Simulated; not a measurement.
# Ho2Cl2O4H4, PBE: a self-consistent calculation at fixed positions

Program: an electronic-structure code (development build), plane waves with its own PAW datasets. The cell is strained, with displaced atoms. It was generated, and needn't be a real material.

## Input

Lengths are in Å, energies in eV and positions fractional. Keys for the starting density, mixing and convergence are left out.

```yaml
crystal:
  lattice:
    - [6.222454, -0.036369, -0.007724]
    - [-0.021203, 3.614694, 0.004694]
    - [-1.950649, 0.019551, 6.342711]
  atoms:
    - { symbol: Ho, position: [0.307511, 0.271489, 0.09428] }
    - { symbol: Ho, position: [0.702557, 0.742121, 0.87875] }
    - { symbol: Cl, position: [0.228968, 0.770348, 0.426885] }
    - { symbol: Cl, position: [0.766131, 0.232589, 0.590896] }
    - { symbol: O, position: [0.10196, 0.784401, 0.891244] }
    - { symbol: O, position: [0.895281, 0.244217, 0.09351] }
    - { symbol: H, position: [0.139075, 0.767865, 0.773568] }
    - { symbol: H, position: [0.862435, 0.291733, 0.237394] }
    - { symbol: O, position: [0.546619, 0.756587, 0.164527] }
    - { symbol: O, position: [0.448077, 0.226982, 0.844543] }
    - { symbol: H, position: [0.65492, 0.771601, 0.291705] }
    - { symbol: H, position: [0.331815, 0.257347, 0.697246] }
kpoints:
  mp_grid: { grid: [3, 5, 3], shift: [0.0, 0.5, 0.5] }
magnetization:
  spin_polarized: false
scf:
  occupations: { method: fermi_dirac }
  lower_state_search: "off"
hamiltonian:
  pseudopotentials: { kind: paw }
  xc: pbe
basis:
  ecutwfc: 420
```

## Result

- Free energy: -27137.3510 eV per cell, -2261.4459 eV per atom (its zero depends on the PAW datasets)
- Energy extrapolated to zero smearing: -27136.6300 eV per cell
- Valence electrons: 84
- k-points at the start of the run: 23
- Spin: not polarised

Electrons near each atom are the smooth valence density's integral over a sphere (radii in Å: Ho 1.40, Cl 1.28, O 0.95, H 0.66). The spheres may overlap, only waves up to 11 Å⁻¹ are summed, and the values aren't ionic charges.

| Atom | Electrons |
|---|---|
| Ho 1 | 18.99 |
| Ho 2 | 18.88 |
| Cl 3 | 6.21 |
| Cl 4 | 6.26 |
| O 5 | 5.94 |
| O 6 | 5.76 |
| H 7 | 1.32 |
| H 8 | 0.86 |
| O 9 | 5.95 |
| O 10 | 5.87 |
| H 11 | 1.20 |
| H 12 | 0.88 |

Long-wave Fourier components of the smooth valence density, as its integral over the cell times exp(-iG·r), in electrons:

| h k l | d, Å | Re | Im |
|---|---|---|---|
| 0 0 1 | 6.340 | 33.1 | 3.25 |
| 1 0 0 | 5.945 | -11.9 | 0.23 |
| 1 0 -1 | 5.163 | 8.86 | -1.60 |
| 1 0 1 | 3.812 | -21.9 | -0.47 |
| 0 1 0 | 3.615 | 0.43 | 0.12 |
| 1 0 -2 | 3.219 | 15.5 | -5.39 |
| 0 0 2 | 3.170 | 6.76 | 1.08 |
| 0 1 1 | 3.144 | -12.7 | -0.41 |
| 0 1 -1 | 3.137 | 9.76 | -3.65 |
| 1 -1 0 | 3.103 | 17.0 | -0.46 |
| 1 1 0 | 3.074 | -15.0 | 1.03 |
| 2 0 -1 | 3.061 | -15.0 | 5.29 |
| 1 -1 -1 | 2.977 | 14.8 | -1.82 |
| 2 0 0 | 2.973 | -18.8 | 1.31 |

This state isn't known to be the ground state.
